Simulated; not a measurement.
# AsNiGd, r2SCAN +U: a self-consistent calculation at fixed positions

Program: an electronic-structure code (development build), plane waves with its own PAW datasets. The cell is a known structure type with other elements put in, at an estimated volume. It was generated, and needn't be a real material.

## Input

Lengths are in Å, energies in eV and positions fractional. Keys for the starting density, mixing and convergence are left out.

```yaml
crystal:
  lattice:
    - [0.0, 3.030937, 3.030937]
    - [3.030937, 0.0, 3.030937]
    - [3.030937, 3.030937, 0.0]
  atoms:
    - { symbol: As, position: [0.0, 0.0, 0.0] }
    - { symbol: Ni, position: [0.25, 0.25, 0.25] }
    - { symbol: Gd, position: [0.5, 0.5, 0.5] }
kpoints:
  mp_grid: { grid: [5, 5, 5], shift: [0.0, 0.0, 0.0] }
magnetization:
  spin_polarized: false
scf:
  occupations: { method: fermi_dirac }
hamiltonian:
  pseudopotentials: { kind: paw }
  xc: r2scan
  hubbard:
    projectors: all-electron-ortho-atomic
    sites: [{ species: As, l: p, u_eff: 7.14 }]
basis:
  ecutwfc: 500
```

## Result

- Free energy: -20045.9395 eV per cell, -6681.9798 eV per atom (its zero depends on the PAW datasets)
- Energy extrapolated to zero smearing: -20045.8349 eV per cell
- Valence electrons: 51
- k-points at the start of the run: 63 (the crystal's symmetry wasn't imposed)
- Spin: not polarised

Electrons near each atom are the smooth valence density's integral over a sphere (radii in Å: As 1.40, Ni 1.38, Gd 1.40). The spheres may overlap, only waves up to 11 Å⁻¹ are summed, and the values aren't ionic charges.

| Atom | Electrons |
|---|---|
| As 1 | 14.39 |
| Ni 2 | 17.84 |
| Gd 3 | 16.01 |

Eigenvalues of the Hubbard occupation matrices (for one spin):

- As 1 4p: 0.69 0.69 0.69

Long-wave Fourier components of the smooth valence density, as the integral over the cell of the density times exp(-iG·r), in electrons:

| h k l | d, Å | Re | Im |
|---|---|---|---|
| 0 0 1 | 3.500 | -0.68 | -14.6 |
| 0 1 0 | 3.500 | -0.68 | -14.6 |
| 1 0 0 | 3.500 | -0.68 | -14.6 |
| 1 1 1 | 3.500 | -0.68 | 14.6 |
| 0 1 1 | 3.031 | 7.08 | 0.00 |
| 1 0 1 | 3.031 | 7.08 | 0.00 |
| 1 1 0 | 3.031 | 7.08 | 0.00 |
| 1 2 1 | 2.143 | 26.0 | 0.00 |
| 2 1 1 | 2.143 | 26.0 | 0.00 |
| 0 1 -1 | 2.143 | 26.0 | 0.00 |
| 1 0 -1 | 2.143 | 26.0 | 0.00 |
| 1 1 2 | 2.143 | 26.0 | 0.00 |
| 1 -1 0 | 2.143 | 26.0 | 0.00 |
| 0 1 2 | 1.828 | 0.77 | 9.67 |

This state isn't known to be the ground state. Spin polarisation was switched off, and a magnetic state may lie much lower.
